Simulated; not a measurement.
# Sb8Rh8Mn8, r2SCAN +U: a self-consistent calculation at fixed positions

Program: an electronic-structure code (development build), plane waves with its own PAW datasets. The cell is disordered. It was generated, and needn't be a real material.

## Input

Lengths are in Å, energies in eV and positions fractional. Keys for the starting density, mixing and convergence are left out.

```yaml
crystal:
  lattice:
    - [8.475132, 1.087454, -1.117232]
    - [-1.652446, 6.849757, -0.82424]
    - [-1.137969, -1.15257, 8.825428]
  atoms:
    - { symbol: Sb, position: [0.462746, 0.029116, 0.706349] }
    - { symbol: Sb, position: [0.740127, 0.025344, 0.606401] }
    - { symbol: Sb, position: [0.533908, 0.219427, 0.414458] }
    - { symbol: Sb, position: [0.848669, 0.57819, 0.529528] }
    - { symbol: Sb, position: [0.229567, 0.173648, 0.468266] }
    - { symbol: Sb, position: [0.739308, 0.192608, 0.966479] }
    - { symbol: Sb, position: [0.267725, 0.938871, 0.197523] }
    - { symbol: Sb, position: [0.772733, 0.424674, 0.763643] }
    - { symbol: Rh, position: [0.539356, 0.672223, 0.565471] }
    - { symbol: Rh, position: [0.848187, 0.105993, 0.356584] }
    - { symbol: Rh, position: [0.325979, 0.279064, 0.095194] }
    - { symbol: Rh, position: [0.01895, 0.145556, 0.868007] }
    - { symbol: Rh, position: [0.108522, 0.48709, 0.775674] }
    - { symbol: Rh, position: [0.40201, 0.634397, 0.0257] }
    - { symbol: Rh, position: [0.439346, 0.423019, 0.74019] }
    - { symbol: Rh, position: [0.982403, 0.782003, 0.949616] }
    - { symbol: Mn, position: [0.650589, 0.749256, 0.313796] }
    - { symbol: Mn, position: [0.255967, 0.897403, 0.862779] }
    - { symbol: Mn, position: [0.260305, 0.597533, 0.301175] }
    - { symbol: Mn, position: [0.549706, 0.022602, 0.11818] }
    - { symbol: Mn, position: [0.041943, 0.932404, 0.579123] }
    - { symbol: Mn, position: [0.042969, 0.249857, 0.191109] }
    - { symbol: Mn, position: [0.971587, 0.75908, 0.255305] }
    - { symbol: Mn, position: [0.651852, 0.764329, 0.903886] }
kpoints:
  mp_grid: { grid: [3, 3, 2], shift: [0.5, 0.5, 0.5] }
magnetization:
  spin_polarized: false
scf:
  occupations: { method: fermi_dirac }
  lower_state_search: "off"
hamiltonian:
  pseudopotentials: { kind: paw }
  xc: r2scan
  hubbard:
    projectors: all-electron-ortho-atomic
    sites: [{ species: Mn, l: d, u_eff: 4.3 }]
basis:
  ecutwfc: 500
```

## Result

- Free energy: -134495.2960 eV per cell, -5603.9707 eV per atom (its zero depends on the PAW datasets)
- Energy extrapolated to zero smearing: -134494.9684 eV per cell
- Valence electrons: 376
- k-points at the start of the run: 9
- Spin: not polarised

Electrons near each atom are the smooth valence density's integral over a sphere (radii in Å: Sb 1.40, Rh 1.40, Mn 1.40). The spheres may overlap, only waves up to 11 Å⁻¹ are summed, and the values aren't ionic charges.

| Atom | Electrons |
|---|---|
| Sb 1 | 13.21 |
| Sb 2 | 13.29 |
| Sb 3 | 13.15 |
| Sb 4 | 13.08 |
| Sb 5 | 13.20 |
| Sb 6 | 13.19 |
| Sb 7 | 13.24 |
| Sb 8 | 13.24 |
| Rh 9 | 16.13 |
| Rh 10 | 16.08 |
| Rh 11 | 16.04 |
| Rh 12 | 16.12 |
| Rh 13 | 15.95 |
| Rh 14 | 16.07 |
| Rh 15 | 16.11 |
| Rh 16 | 16.06 |
| Mn 17 | 14.10 |
| Mn 18 | 14.14 |
| Mn 19 | 14.01 |
| Mn 20 | 14.28 |
| Mn 21 | 14.17 |
| Mn 22 | 14.12 |
| Mn 23 | 13.99 |
| Mn 24 | 14.10 |

Eigenvalues of the Hubbard occupation matrices (for one spin):

- Mn 17 3d: 0.05 0.06 0.91 0.92 0.96
- Mn 18 3d: 0.05 0.06 0.85 0.93 0.96
- Mn 19 3d: 0.03 0.04 0.92 0.94 0.96
- Mn 20 3d: 0.06 0.09 0.88 0.91 0.94
- Mn 21 3d: 0.05 0.06 0.87 0.93 0.97
- Mn 22 3d: 0.04 0.05 0.89 0.94 0.95
- Mn 23 3d: 0.03 0.04 0.91 0.93 0.97
- Mn 24 3d: 0.05 0.06 0.89 0.92 0.95

Long-wave Fourier components of the smooth valence density, as its integral over the cell times exp(-iG·r), in electrons:

| h k l | d, Å | Re | Im |
|---|---|---|---|
| 0 0 1 | 8.383 | 11.2 | 10.9 |
| 1 0 0 | 8.198 | -5.85 | -3.75 |
| 1 0 -1 | 6.982 | 18.4 | -24.3 |
| 0 1 0 | 6.852 | 31.4 | 5.98 |
| 0 1 -1 | 6.080 | -0.60 | 23.4 |
| 1 -1 0 | 5.718 | 19.3 | 13.8 |
| 1 0 1 | 5.150 | -13.1 | -27.8 |
| 1 1 -1 | 5.068 | -8.45 | -12.5 |
| 1 1 0 | 4.892 | 2.64 | 3.27 |
| 0 1 1 | 4.767 | 4.73 | -15.7 |
| 1 -1 -1 | 4.731 | -29.2 | 15.2 |
| 1 -1 1 | 4.718 | -5.07 | 7.82 |
| 1 0 -2 | 4.280 | 2.36 | -8.07 |
| 2 0 -1 | 4.205 | -6.84 | -8.91 |

A later search on this cell and these settings reached a state 4.9 meV per atom lower, so the state above isn't the ground state.
